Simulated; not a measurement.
# CsBr, PBEsol: a self-consistent calculation at fixed positions

Program: an electronic-structure code (development build), plane waves with its own PAW datasets. The cell is a known structure type with other elements put in, at an estimated volume. It was generated, and needn't be a real material.

## Input

Lengths are in Å, energies in eV and positions fractional. Keys for the starting density, mixing and convergence are left out.

```yaml
crystal:
  lattice:
    - [0.0, 3.675811, 3.675811]
    - [3.675811, 0.0, 3.675811]
    - [3.675811, 3.675811, 0.0]
  atoms:
    - { symbol: Cs, position: [0.0, 0.0, 0.0] }
    - { symbol: Br, position: [0.5, 0.5, 0.5] }
kpoints:
  mp_grid: { grid: [4, 4, 4], shift: [0.0, 0.0, 0.0] }
magnetization:
  spin_polarized: false
scf:
  occupations: { method: fermi_dirac }
  lower_state_search: "off"
hamiltonian:
  pseudopotentials: { kind: paw }
  xc: pbesol
basis:
  ecutwfc: 420
```

## Result

- Free energy: -8325.8262 eV per cell, -4162.9131 eV per atom (its zero depends on the PAW datasets)
- Energy extrapolated to zero smearing: -8325.8262 eV per cell
- Valence electrons: 16
- k-points at the start of the run: 8
- Spin: not polarised

Electrons near each atom are the smooth valence density's integral over a sphere (radii in Å: Cs 1.40, Br 1.40). The spheres may overlap, only waves up to 11 Å⁻¹ are summed, and the values aren't ionic charges.

| Atom | Electrons |
|---|---|
| Cs 1 | 6.68 |
| Br 2 | 6.07 |

Long-wave Fourier components of the smooth valence density, as its integral over the cell times exp(-iG·r), in electrons:

| h k l | d, Å | Re | Im |
|---|---|---|---|
| 0 0 1 | 4.245 | 0.34 | 0.00 |
| 0 1 0 | 4.245 | 0.34 | 0.00 |
| 1 0 0 | 4.245 | 0.34 | 0.00 |
| 1 1 1 | 4.245 | 0.34 | 0.00 |
| 0 1 1 | 3.676 | 8.22 | 0.00 |
| 1 0 1 | 3.676 | 8.22 | 0.00 |
| 1 1 0 | 3.676 | 8.22 | 0.00 |
| 0 1 -1 | 2.599 | 4.15 | 0.00 |
| 1 0 -1 | 2.599 | 4.15 | 0.00 |
| 1 1 2 | 2.599 | 4.15 | 0.00 |
| 1 2 1 | 2.599 | 4.15 | 0.00 |
| 1 -1 0 | 2.599 | 4.15 | 0.00 |
| 2 1 1 | 2.599 | 4.15 | 0.00 |
| 0 0 2 | 2.122 | 1.90 | 0.00 |

This state isn't known to be the ground state.
